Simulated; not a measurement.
# Ba2S4, PBE: a self-consistent calculation at fixed positions

Program: an electronic-structure code (development build), plane waves with its own PAW datasets. The cell matches entry 2106695 of the Crystallography Open Database, at 1.035 times its volume per atom.

## Input

Lengths are in Å, energies in eV and positions fractional. Keys for the starting density, mixing and convergence are left out.

```yaml
crystal:
  lattice:
    - [0.0, 4.790222, 0.0]
    - [4.702732, -2.395111, 0.0]
    - [-0.380659, 2.395111, -8.003514]
  atoms:
    - { symbol: Ba, position: [0.1446, 0.75, 0.75] }
    - { symbol: Ba, position: [0.8554, 0.25, 0.25] }
    - { symbol: S, position: [0.5148, 0.3, 0.9794] }
    - { symbol: S, position: [0.1942, 0.2, 0.5206] }
    - { symbol: S, position: [0.4852, 0.7, 0.0206] }
    - { symbol: S, position: [0.8058, 0.8, 0.4794] }
kpoints:
  mp_grid: { grid: [4, 4, 3], shift: [0.0, 0.5, 0.5] }
magnetization:
  spin_polarized: false
scf:
  occupations: { method: fermi_dirac }
  lower_state_search: "off"
hamiltonian:
  pseudopotentials: { kind: paw }
  xc: pbe
basis:
  ecutwfc: 420
```

## Result

- Free energy: -15516.0735 eV per cell, -2586.0123 eV per atom (its zero depends on the PAW datasets)
- Energy extrapolated to zero smearing: -15516.0735 eV per cell
- Valence electrons: 44
- k-points at the start of the run: 24
- Spin: not polarised

Electrons near each atom are the smooth valence density's integral over a sphere (radii in Å: Ba 1.40, S 1.32). The spheres may overlap, only waves up to 11 Å⁻¹ are summed, and the values aren't ionic charges.

| Atom | Electrons |
|---|---|
| Ba 1 | 7.35 |
| Ba 2 | 7.35 |
| S 3 | 5.36 |
| S 4 | 5.36 |
| S 5 | 5.36 |
| S 6 | 5.36 |

Long-wave Fourier components of the smooth valence density, as its integral over the cell times exp(-iG·r), in electrons:

| h k l | d, Å | Re | Im |
|---|---|---|---|
| 1 -1 1 | 4.146 | 1.53 | 0.00 |
| 1 0 0 | 4.146 | 1.53 | 0.00 |
| 0 1 -1 | 4.138 | 3.99 | 0.00 |
| 1 0 1 | 4.101 | -1.03 | 0.00 |
| 1 -1 0 | 4.101 | 1.03 | 0.00 |
| 0 0 2 | 4.002 | 4.30 | 0.00 |
| 0 1 1 | 3.970 | -13.0 | 0.00 |
| 1 0 -1 | 3.368 | -15.5 | 0.00 |
| 1 -1 2 | 3.368 | 15.5 | 0.00 |
| 1 0 2 | 3.298 | -10.4 | 0.00 |
| 1 -1 -1 | 3.298 | -10.4 | 0.00 |
| 1 1 0 | 2.603 | 2.03 | 0.00 |
| 1 -2 1 | 2.603 | -2.03 | 0.00 |
| 1 0 -2 | 2.588 | -4.33 | 0.00 |

This state isn't known to be the ground state.
